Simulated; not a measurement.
# Mn2P2, PBE +U: a self-consistent calculation at fixed positions

Program: an electronic-structure code (development build), plane waves with its own PAW datasets. The cell is a known structure type with other elements put in, at an estimated volume. It was generated, and needn't be a real material.

## Input

Lengths are in Å, energies in eV and positions fractional. Keys for the starting density, mixing and convergence are left out.

```yaml
crystal:
  lattice:
    - [4.96465307, 2.48232654, 2.48232654]
    - [2.48232654, 4.96465307, 2.48232654]
    - [2.48232654, 2.48232654, 4.96465307]
  atoms:
    - { symbol: Mn, position: [0.0, 0.0, 0.0], spin: 4.0 }
    - { symbol: Mn, position: [0.5, 0.5, 0.5], spin: 4.0 }
    - { symbol: P, position: [0.25, 0.25, 0.25] }
    - { symbol: P, position: [0.75, 0.75, 0.75] }
kpoints:
  mp_grid: { grid: [6, 6, 6], shift: [0.5, 0.5, 0.5] }
magnetization:
  spin_polarized: true
scf:
  occupations: { method: fermi_dirac }
hamiltonian:
  pseudopotentials: { kind: paw }
  xc: pbe
  hubbard:
    projectors: all-electron-ortho-atomic
    sites: [{ species: Mn, l: d, u_eff: 2.68 }]
basis:
  ecutwfc: 420
```

## Result

- Free energy: -9307.3294 eV per cell, -2326.8324 eV per atom (its zero depends on the PAW datasets)
- Energy extrapolated to zero smearing: -9307.3068 eV per cell
- Valence electrons: 40
- k-points at the start of the run: 28
- Spin: collinear
- Total spin moment of the cell: about 7.9 μB

Electrons near each atom are the smooth valence density's integral over a sphere (radii in Å: Mn 1.40, P 1.39). The spheres may overlap, only waves up to 11 Å⁻¹ are summed, and the values aren't ionic charges. The spin moments are the program's own, from other spheres that don't overlap.

| Atom | Electrons | Spin moment, μB |
|---|---|---|
| Mn 1 | 14.37 | 3.85 |
| Mn 2 | 14.37 | 3.85 |
| P 3 | 4.73 | -0.16 |
| P 4 | 4.73 | -0.16 |

Long-wave Fourier components of the smooth valence density, as the integral over the cell of the density times exp(-iG·r), in electrons:

| h k l | d, Å | Re | Im |
|---|---|---|---|
| 2 2 2 | 2.866 | 16.8 | 0.00 |
| 0 1 1 | 2.866 | 16.8 | 0.00 |
| 1 0 1 | 2.866 | 16.8 | 0.00 |
| 1 1 0 | 2.866 | 16.8 | 0.00 |
| 1 1 2 | 2.482 | 20.2 | 0.00 |
| 2 1 1 | 2.482 | 20.2 | 0.00 |
| 1 2 1 | 2.482 | 20.2 | 0.00 |
| 3 2 3 | 1.755 | 13.0 | 0.00 |
| 2 3 3 | 1.755 | 13.0 | 0.00 |
| 3 3 2 | 1.755 | 13.0 | 0.00 |
| 0 1 -1 | 1.755 | 13.0 | 0.00 |
| 1 0 -1 | 1.755 | 13.0 | 0.00 |
| 1 -1 0 | 1.755 | 13.0 | 0.00 |
| 3 3 4 | 1.497 | 10.9 | 0.00 |

This state isn't known to be the ground state.
